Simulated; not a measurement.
# Yb4Cd2Sb4, PBE: a self-consistent calculation at fixed positions

Program: an electronic-structure code (development build), plane waves with its own PAW datasets. The cell matches entry 4109270 of the Crystallography Open Database, at 1.008 times its volume per atom.

## Input

Lengths are in Å, energies in eV and positions fractional. Keys for the starting density, mixing and convergence are left out.

```yaml
crystal:
  lattice:
    - [4.631079, 0.0, 0.0]
    - [2.31554, -8.732909, 0.0]
    - [0.0, 0.0, -7.197706]
  atoms:
    - { symbol: Yb, position: [0.30247, 0.39506, 0.47018] }
    - { symbol: Yb, position: [0.69753, 0.60494, 0.97018] }
    - { symbol: Yb, position: [0.47879, 0.04242, 0.77876] }
    - { symbol: Yb, position: [0.52121, 0.95758, 0.27876] }
    - { symbol: Cd, position: [0.09896, 0.80208, 0.60448] }
    - { symbol: Cd, position: [0.90104, 0.19792, 0.10448] }
    - { symbol: Sb, position: [0.06721, 0.86558, 0.0] }
    - { symbol: Sb, position: [0.93279, 0.13442, 0.5] }
    - { symbol: Sb, position: [0.32152, 0.35696, 0.98907] }
    - { symbol: Sb, position: [0.67848, 0.64304, 0.48907] }
kpoints:
  mp_grid: { grid: [4, 2, 3], shift: [0.0, 0.5, 0.0] }
magnetization:
  spin_polarized: false
scf:
  occupations: { method: fermi_dirac }
  lower_state_search: "off"
hamiltonian:
  pseudopotentials: { kind: paw }
  xc: pbe
basis:
  ecutwfc: 420
```

## Result

- Free energy: -97634.3153 eV per cell, -9763.4315 eV per atom (its zero depends on the PAW datasets)
- Energy extrapolated to zero smearing: -97634.1856 eV per cell
- Valence electrons: 196
- k-points at the start of the run: 8
- Spin: not polarised

Electrons near each atom are the smooth valence density's integral over a sphere (radii in Å: Yb 1.40, Cd 1.40, Sb 1.40). The spheres may overlap, only waves up to 11 Å⁻¹ are summed, and the values aren't ionic charges.

| Atom | Electrons |
|---|---|
| Yb 1 | 21.97 |
| Yb 2 | 21.97 |
| Yb 3 | 22.06 |
| Yb 4 | 22.06 |
| Cd 5 | 18.79 |
| Cd 6 | 18.79 |
| Sb 7 | 13.24 |
| Sb 8 | 13.24 |
| Sb 9 | 13.21 |
| Sb 10 | 13.21 |

Long-wave Fourier components of the smooth valence density, as its integral over the cell times exp(-iG·r), in electrons:

| h k l | d, Å | Re | Im |
|---|---|---|---|
| 0 1 0 | 8.733 | 21.3 | 0.00 |
| 0 1 1 | 5.554 | -12.8 | -3.88 |
| 0 1 -1 | 5.554 | 12.8 | -3.88 |
| 1 0 0 | 4.476 | -14.0 | 0.00 |
| 1 1 0 | 4.476 | -14.0 | 0.00 |
| 0 2 0 | 4.367 | 9.65 | 0.00 |
| 1 0 1 | 3.801 | 10.5 | 19.9 |
| 1 0 -1 | 3.801 | -10.5 | 19.9 |
| 1 1 1 | 3.801 | -10.5 | -19.9 |
| 1 1 -1 | 3.801 | 10.5 | -19.9 |
| 0 2 1 | 3.733 | 12.3 | -11.7 |
| 0 2 -1 | 3.733 | -12.3 | -11.7 |
| 1 2 0 | 3.624 | 14.3 | 0.00 |
| 1 -1 0 | 3.624 | 14.3 | 0.00 |

This state isn't known to be the ground state.
